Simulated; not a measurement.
# B3Si3Hg4Pd4, PBE: a self-consistent calculation at fixed positions

Program: an electronic-structure code (development build), plane waves with its own PAW datasets. The cell is a stack of two films. It was generated, and needn't be a real material.

## Input

Lengths are in Å, energies in eV and positions fractional. Keys for the starting density, mixing and convergence are left out.

```yaml
crystal:
  lattice:
    - [4.896193, -0.007908, -3.6e-05]
    - [-0.46658, 3.342713, -0.023845]
    - [-9.3e-05, -0.09123, 12.901673]
  atoms:
    - { symbol: B, position: [0.008912, 0.323683, 0.024505] }
    - { symbol: B, position: [0.568518, 0.597931, 0.132509] }
    - { symbol: B, position: [0.093876, 0.877293, 0.24743] }
    - { symbol: Si, position: [0.278936, 0.976784, 0.078086] }
    - { symbol: Si, position: [0.836781, 0.242354, 0.194442] }
    - { symbol: Si, position: [0.376209, 0.526151, 0.300712] }
    - { symbol: Hg, position: [0.318424, 0.734613, 0.442885] }
    - { symbol: Hg, position: [0.320124, 0.742487, 0.753081] }
    - { symbol: Pd, position: [0.825602, 0.258046, 0.438626] }
    - { symbol: Pd, position: [0.827546, 0.256073, 0.752739] }
    - { symbol: Pd, position: [0.326121, 0.251324, 0.598285] }
    - { symbol: Pd, position: [0.336851, 0.246803, 0.908723] }
    - { symbol: Hg, position: [0.825417, 0.755378, 0.5983] }
    - { symbol: Hg, position: [0.815997, 0.746477, 0.908875] }
kpoints:
  mp_grid: { grid: [4, 5, 2], shift: [0.0, 0.0, 0.5] }
magnetization:
  spin_polarized: false
scf:
  occupations: { method: fermi_dirac }
  lower_state_search: "off"
hamiltonian:
  pseudopotentials: { kind: paw }
  xc: pbe
basis:
  ecutwfc: 420
```

## Result

- Free energy: -85511.3451 eV per cell, -6107.9532 eV per atom (its zero depends on the PAW datasets)
- Energy extrapolated to zero smearing: -85511.2573 eV per cell
- Valence electrons: 173
- k-points at the start of the run: 20
- Spin: not polarised

Electrons near each atom are the smooth valence density's integral over a sphere (radii in Å: B 1.15, Si 1.40, Hg 1.40, Pd 1.40). The spheres may overlap, only waves up to 11 Å⁻¹ are summed, and the values aren't ionic charges.

| Atom | Electrons |
|---|---|
| B 1 | 2.70 |
| B 2 | 2.61 |
| B 3 | 2.75 |
| Si 4 | 3.57 |
| Si 5 | 3.48 |
| Si 6 | 4.22 |
| Hg 7 | 19.10 |
| Hg 8 | 18.83 |
| Pd 9 | 17.24 |
| Pd 10 | 17.45 |
| Pd 11 | 17.46 |
| Pd 12 | 17.51 |
| Hg 13 | 18.81 |
| Hg 14 | 18.77 |

Long-wave Fourier components of the smooth valence density, as its integral over the cell times exp(-iG·r), in electrons:

| h k l | d, Å | Re | Im |
|---|---|---|---|
| 0 0 1 | 12.901 | -24.6 | 50.7 |
| 0 0 2 | 6.450 | 12.9 | 17.1 |
| 1 0 0 | 4.848 | 0.61 | -2.10 |
| 1 0 -1 | 4.541 | 1.72 | 2.36 |
| 1 0 1 | 4.535 | -1.92 | 1.30 |
| 0 0 3 | 4.300 | -10.8 | 1.68 |
| 1 0 -2 | 3.879 | -0.81 | 2.01 |
| 1 0 2 | 3.872 | 0.63 | -0.45 |
| 0 1 0 | 3.342 | -3.56 | 3.34 |
| 0 1 -1 | 3.246 | 2.80 | -2.13 |
| 0 0 4 | 3.225 | -7.90 | 25.2 |
| 0 1 1 | 3.224 | 0.26 | -1.62 |
| 1 0 -3 | 3.220 | 5.59 | -1.23 |
| 1 0 3 | 3.214 | -2.32 | -0.67 |

This state isn't known to be the ground state.
